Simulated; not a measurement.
# SeNd, PBE: a self-consistent calculation at fixed positions

Program: an electronic-structure code (development build), plane waves with its own PAW datasets. The cell is a known structure type with other elements put in, at an estimated volume. It was generated, and needn't be a real material.

## Input

Lengths are in Å, energies in eV and positions fractional. Keys for the starting density, mixing and convergence are left out.

```yaml
crystal:
  lattice:
    - [0.0, 3.07665, 3.07665]
    - [3.07665, 0.0, 3.07665]
    - [3.07665, 3.07665, 0.0]
  atoms:
    - { symbol: Se, position: [0.5, 0.5, 0.5] }
    - { symbol: Nd, position: [0.0, 0.0, 0.0] }
kpoints:
  mp_grid: { grid: [5, 5, 5], shift: [0.0, 0.0, 0.0] }
magnetization:
  spin_polarized: false
scf:
  occupations: { method: fermi_dirac, width: 0.0681 }
  lower_state_search: "off"
hamiltonian:
  pseudopotentials: { kind: paw }
  xc: pbe
basis:
  ecutwfc: 420
```

## Result

- Free energy: -12802.0728 eV per cell, -6401.0364 eV per atom (its zero depends on the PAW datasets)
- Energy extrapolated to zero smearing: -12801.8776 eV per cell
- Valence electrons: 30
- k-points at the start of the run: 10
- Spin: not polarised

Electrons near each atom are the smooth valence density's integral over a sphere (radii in Å: Se 1.40, Nd 1.40). The spheres may overlap, only waves up to 11 Å⁻¹ are summed, and the values aren't ionic charges.

| Atom | Electrons |
|---|---|
| Se 1 | 15.13 |
| Nd 2 | 11.50 |

Long-wave Fourier components of the smooth valence density, as its integral over the cell times exp(-iG·r), in electrons:

| h k l | d, Å | Re | Im |
|---|---|---|---|
| 0 0 1 | 3.553 | -4.16 | 0.00 |
| 0 1 0 | 3.553 | -4.16 | 0.00 |
| 1 0 0 | 3.553 | -4.16 | 0.00 |
| 1 1 1 | 3.553 | -4.16 | 0.00 |
| 0 1 1 | 3.077 | 17.8 | 0.00 |
| 1 0 1 | 3.077 | 17.8 | 0.00 |
| 1 1 0 | 3.077 | 17.8 | 0.00 |
| 0 1 -1 | 2.175 | 12.3 | 0.00 |
| 1 0 -1 | 2.175 | 12.3 | 0.00 |
| 1 1 2 | 2.175 | 12.3 | 0.00 |
| 1 2 1 | 2.175 | 12.3 | 0.00 |
| 1 -1 0 | 2.175 | 12.3 | 0.00 |
| 2 1 1 | 2.175 | 12.3 | 0.00 |
| 0 1 2 | 1.855 | -4.50 | 0.00 |

This state isn't known to be the ground state.
